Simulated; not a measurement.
# H2Th, PBE: a self-consistent calculation at fixed positions

Program: an electronic-structure code (development build), plane waves with its own PAW datasets. The cell is a known structure type with other elements put in, then strained and with its atoms displaced. It was generated, and needn't be a real material.

## Input

Lengths are in Å, energies in eV and positions fractional. Keys for the starting density, mixing and convergence are left out.

```yaml
crystal:
  lattice:
    - [0.024162, 2.561022, 2.485281]
    - [3.005386, -0.207918, 2.717361]
    - [2.847655, 2.635371, -0.050187]
  atoms:
    - { symbol: H, position: [0.17126, 0.190596, 0.281836] }
    - { symbol: H, position: [0.684189, 0.828906, 0.747123] }
    - { symbol: Th, position: [0.91037, 0.078846, 0.055722] }
kpoints:
  mp_grid: { grid: [6, 5, 6], shift: [0.0, 0.5, 0.0] }
magnetization:
  spin_polarized: false
scf:
  occupations: { method: fermi_dirac }
  lower_state_search: "off"
hamiltonian:
  pseudopotentials: { kind: paw }
  xc: pbe
basis:
  ecutwfc: 420
```

## Result

- Free energy: -13265.8685 eV per cell, -4421.9562 eV per atom (its zero depends on the PAW datasets)
- Energy extrapolated to zero smearing: -13265.8565 eV per cell
- Valence electrons: 14
- k-points at the start of the run: 92
- Spin: not polarised

Electrons near each atom are the smooth valence density's integral over a sphere (radii in Å: H 0.66, Th 1.40). The spheres may overlap, only waves up to 11 Å⁻¹ are summed, and the values aren't ionic charges.

| Atom | Electrons |
|---|---|
| H 1 | 0.79 |
| H 2 | 0.70 |
| Th 3 | 8.64 |

Long-wave Fourier components of the smooth valence density, as its integral over the cell times exp(-iG·r), in electrons:

| h k l | d, Å | Re | Im |
|---|---|---|---|
| 0 1 0 | 3.397 | 4.86 | -2.32 |
| 0 0 1 | 3.159 | 3.71 | -1.45 |
| 1 1 1 | 3.060 | 3.17 | -1.23 |
| 1 0 0 | 3.021 | 3.25 | 2.03 |
| 0 1 1 | 2.908 | 1.04 | -2.52 |
| 1 0 1 | 2.689 | 1.68 | 0.14 |
| 1 1 0 | 2.612 | 1.73 | -0.27 |
| 1 -1 0 | 2.017 | 1.35 | 1.42 |
| 1 2 1 | 2.006 | 1.43 | -0.56 |
| 0 1 -1 | 1.979 | 1.85 | -0.13 |
| 1 1 2 | 1.934 | 1.65 | -0.30 |
| 1 0 -1 | 1.886 | 1.27 | 1.07 |
| 0 2 1 | 1.797 | -0.45 | -0.37 |
| 2 1 1 | 1.784 | 1.03 | 0.68 |

This state isn't known to be the ground state.
